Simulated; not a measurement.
# PdCs2I6, PBE: a self-consistent calculation at fixed positions

Program: an electronic-structure code (development build), plane waves with its own PAW datasets. The cell is strained, with displaced atoms. It was generated, and needn't be a real material.

## Input

Lengths are in Å, energies in eV and positions fractional. Keys for the starting density, mixing and convergence are left out.

```yaml
crystal:
  lattice:
    - [-4.3292, 4.2891, 4.353816]
    - [4.50303, -4.470762, 4.699574]
    - [4.386739, 4.5283, -4.530504]
  atoms:
    - { symbol: Pd, position: [0.995348, 0.980244, 0.981232] }
    - { symbol: Cs, position: [0.755571, 0.239049, 0.509984] }
    - { symbol: Cs, position: [0.268239, 0.745078, 0.49976] }
    - { symbol: I, position: [0.808097, 0.792622, 0.586862] }
    - { symbol: I, position: [0.790391, 0.198956, 0.021689] }
    - { symbol: I, position: [0.202119, 0.209019, 0.408332] }
    - { symbol: I, position: [0.185316, 0.780308, 0.991258] }
    - { symbol: I, position: [0.656011, 0.655104, 0.008059] }
    - { symbol: I, position: [0.349949, 0.359246, 0.006093] }
kpoints:
  mp_grid: { grid: [3, 3, 3], shift: [0.5, 0.0, 0.0] }
magnetization:
  spin_polarized: false
scf:
  occupations: { method: fermi_dirac }
  lower_state_search: "off"
hamiltonian:
  pseudopotentials: { kind: paw }
  xc: pbe
basis:
  ecutwfc: 420
```

## Result

- Free energy: -63398.2783 eV per cell, -7044.2531 eV per atom (its zero depends on the PAW datasets)
- Energy extrapolated to zero smearing: -63398.2769 eV per cell
- Valence electrons: 138
- k-points at the start of the run: 14
- Spin: not polarised

Electrons near each atom are the smooth valence density's integral over a sphere (radii in Å: Pd 1.40, Cs 1.40, I 1.40). The spheres may overlap, only waves up to 11 Å⁻¹ are summed, and the values aren't ionic charges.

| Atom | Electrons |
|---|---|
| Pd 1 | 17.47 |
| Cs 2 | 6.69 |
| Cs 3 | 6.69 |
| I 4 | 15.18 |
| I 5 | 15.13 |
| I 6 | 15.12 |
| I 7 | 15.20 |
| I 8 | 15.05 |
| I 9 | 15.05 |

Long-wave Fourier components of the smooth valence density, as its integral over the cell times exp(-iG·r), in electrons:

| h k l | d, Å | Re | Im |
|---|---|---|---|
| 0 1 0 | 6.463 | 13.8 | 3.24 |
| 0 1 -1 | 6.442 | 16.5 | 0.96 |
| 0 0 1 | 6.301 | 36.6 | -0.59 |
| 1 0 -1 | 6.219 | 13.4 | -1.38 |
| 1 -1 0 | 6.212 | 37.1 | -0.16 |
| 1 0 0 | 6.187 | 17.9 | 1.25 |
| 1 1 -1 | 4.521 | 48.2 | 4.02 |
| 1 -1 -1 | 4.442 | 4.08 | -2.42 |
| 1 -1 1 | 4.406 | 9.02 | -0.88 |
| 0 2 -1 | 3.756 | 19.7 | -0.75 |
| 1 -2 0 | 3.687 | -14.8 | -3.08 |
| 1 1 -2 | 3.676 | 16.8 | 5.53 |
| 1 -2 1 | 3.672 | -11.8 | -0.02 |
| 0 1 1 | 3.672 | -14.5 | 4.37 |

This state isn't known to be the ground state.
